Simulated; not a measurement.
# N4, Hartree-Fock: a self-consistent calculation at fixed positions

Program: an electronic-structure code (development build), plane waves with its own PAW datasets. The cell matches entry 1531482 of the Crystallography Open Database, at 1.004 times its volume per atom.

## Input

Lengths are in Å, energies in eV and positions fractional. Keys for the starting density, mixing and convergence are left out.

```yaml
crystal:
  lattice:
    - [3.545321, 0.0, 0.0]
    - [0.0, 4.754795, 0.0]
    - [0.0, 0.0, 7.882607]
  atoms:
    - { symbol: "N", position: [0.6348, 0.0205, 0.25] }
    - { symbol: "N", position: [0.3652, 0.9795, 0.75] }
    - { symbol: "N", position: [0.1348, 0.4795, 0.75] }
    - { symbol: "N", position: [0.8652, 0.5205, 0.25] }
kpoints:
  mp_grid: { grid: [3, 2, 1], shift: [0, 0, 0] }
magnetization:
  spin_polarized: false
scf:
  occupations: { method: methfessel_paxton, width: 0.1152 }
hamiltonian:
  pseudopotentials: { kind: paw }
  xc: hf
basis:
  ecutwfc: 420
```

## Result

The hybrid ran on the mesh above. Its free energy and density were then corrected to a 5×4×3 mesh, by adding the change that a PBE run showed between the two meshes.

- Free energy: -1472.0383 eV per cell, -368.0096 eV per atom (its zero depends on the PAW datasets)
- Valence electrons: 20
- k-points at the start of the run: 4
- Spin: not polarised

Electrons near each atom are the smooth valence density's integral over a sphere (radii in Å: N 1.02). The spheres may overlap, only waves up to 11 Å⁻¹ are summed, and the values aren't ionic charges.

| Atom | Electrons |
|---|---|
| N 1 | 3.92 |
| N 2 | 3.92 |
| N 3 | 3.92 |
| N 4 | 3.92 |

Long-wave Fourier components of the smooth valence density, as its integral over the cell times exp(-iG·r), in electrons:

| h k l | d, Å | Re | Im |
|---|---|---|---|
| 0 0 2 | 3.941 | -14.3 | 0.00 |
| 1 0 1 | 3.233 | 10.5 | 0.00 |
| 1 0 -1 | 3.233 | -10.5 | 0.00 |
| 1 1 0 | 2.842 | -8.09 | 0.00 |
| 1 -1 0 | 2.842 | -8.09 | 0.00 |
| 1 1 1 | 2.674 | 0.98 | 0.00 |
| 1 1 -1 | 2.674 | -0.98 | 0.00 |
| 1 -1 1 | 2.674 | -0.98 | 0.00 |
| 1 -1 -1 | 2.674 | 0.98 | 0.00 |
| 0 2 0 | 2.377 | 8.01 | 0.00 |
| 1 1 2 | 2.305 | 6.16 | 0.00 |
| 1 1 -2 | 2.305 | 6.16 | 0.00 |
| 1 -1 2 | 2.305 | 6.16 | 0.00 |
| 1 -1 -2 | 2.305 | 6.16 | 0.00 |

A later search on this cell and these settings reached a lower state, so the state above isn't the ground state.
